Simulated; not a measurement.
# COH3, r2SCAN: a self-consistent calculation at fixed positions

Program: an electronic-structure code (development build), plane waves with its own PAW datasets. The system is an isolated atom, molecule or cluster in a periodic box.

## Input

Lengths are in Å, energies in eV and positions fractional. Keys for the starting density, mixing and convergence are left out.

```yaml
crystal:
  lattice:
    - [9.559339, 0.0, 0.0]
    - [0.0, 9.607593, 0.0]
    - [0.0, 0.0, 9.28992]
  atoms:
    - { symbol: C, position: [0.516033296, 0.483911433, 0.448718678] }
    - { symbol: O, position: [0.498999568, 0.446632825, 0.601341453], spin: 1.0 }
    - { symbol: H, position: [0.587245322, 0.40939751, 0.398658547] }
    - { symbol: H, position: [0.547526523, 0.59060249, 0.444596692] }
    - { symbol: H, position: [0.412754678, 0.4763006, 0.404536759] }
kpoints:
  mp_grid: { grid: [1, 1, 1], shift: [0.0, 0.0, 0.0] }
magnetization:
  spin_polarized: true
scf:
  occupations: { method: fermi_dirac, width: 0.0193 }
hamiltonian:
  pseudopotentials: { kind: paw }
  xc: r2scan
basis:
  ecutwfc: 500
```

## Result

- Free energy: -865.4657 eV per cell, -173.0931 eV per atom (its zero depends on the PAW datasets)
- Energy extrapolated to zero smearing: -865.4657 eV per cell
- Valence electrons: 13
- k-points at the start of the run: 1
- Spin: collinear
- Total spin moment of the cell: about 1.0 μB

Electrons near each atom are the smooth valence density's integral over a sphere (radii in Å: C 1.06, O 0.95, H 0.66). The spheres may overlap, only waves up to 11 Å⁻¹ are summed, and the values aren't ionic charges. The spin moments are the program's own, from other spheres that don't overlap.

| Atom | Electrons | Spin moment, μB |
|---|---|---|
| C 1 | 4.68 | 0.00 |
| O 2 | 5.49 | 0.62 |
| H 3 | 0.88 | 0.00 |
| H 4 | 0.90 | 0.01 |
| H 5 | 0.89 | 0.03 |

Long-wave Fourier components of the smooth valence density, as its integral over the cell times exp(-iG·r), in electrons:

| h k l | d, Å | Re | Im |
|---|---|---|---|
| 0 1 0 | 9.608 | -11.8 | -2.49 |
| 1 0 0 | 9.559 | -12.1 | 0.61 |
| 0 0 1 | 9.290 | -10.6 | 1.05 |
| 1 1 0 | 6.777 | 11.1 | 1.85 |
| 1 -1 0 | 6.777 | 10.9 | -2.81 |
| 0 1 1 | 6.678 | 10.5 | 0.95 |
| 0 1 -1 | 6.678 | 8.81 | 2.86 |
| 1 0 1 | 6.662 | 10.2 | -1.74 |
| 1 0 -1 | 6.662 | 9.67 | 0.64 |
| 1 1 1 | 5.475 | -10.1 | -0.33 |
| 1 1 -1 | 5.475 | -8.03 | -2.37 |
| 1 -1 1 | 5.475 | -8.34 | 3.37 |
| 1 -1 -1 | 5.475 | -9.63 | 1.08 |
| 0 2 0 | 4.804 | 8.76 | 4.18 |

This state isn't known to be the ground state.
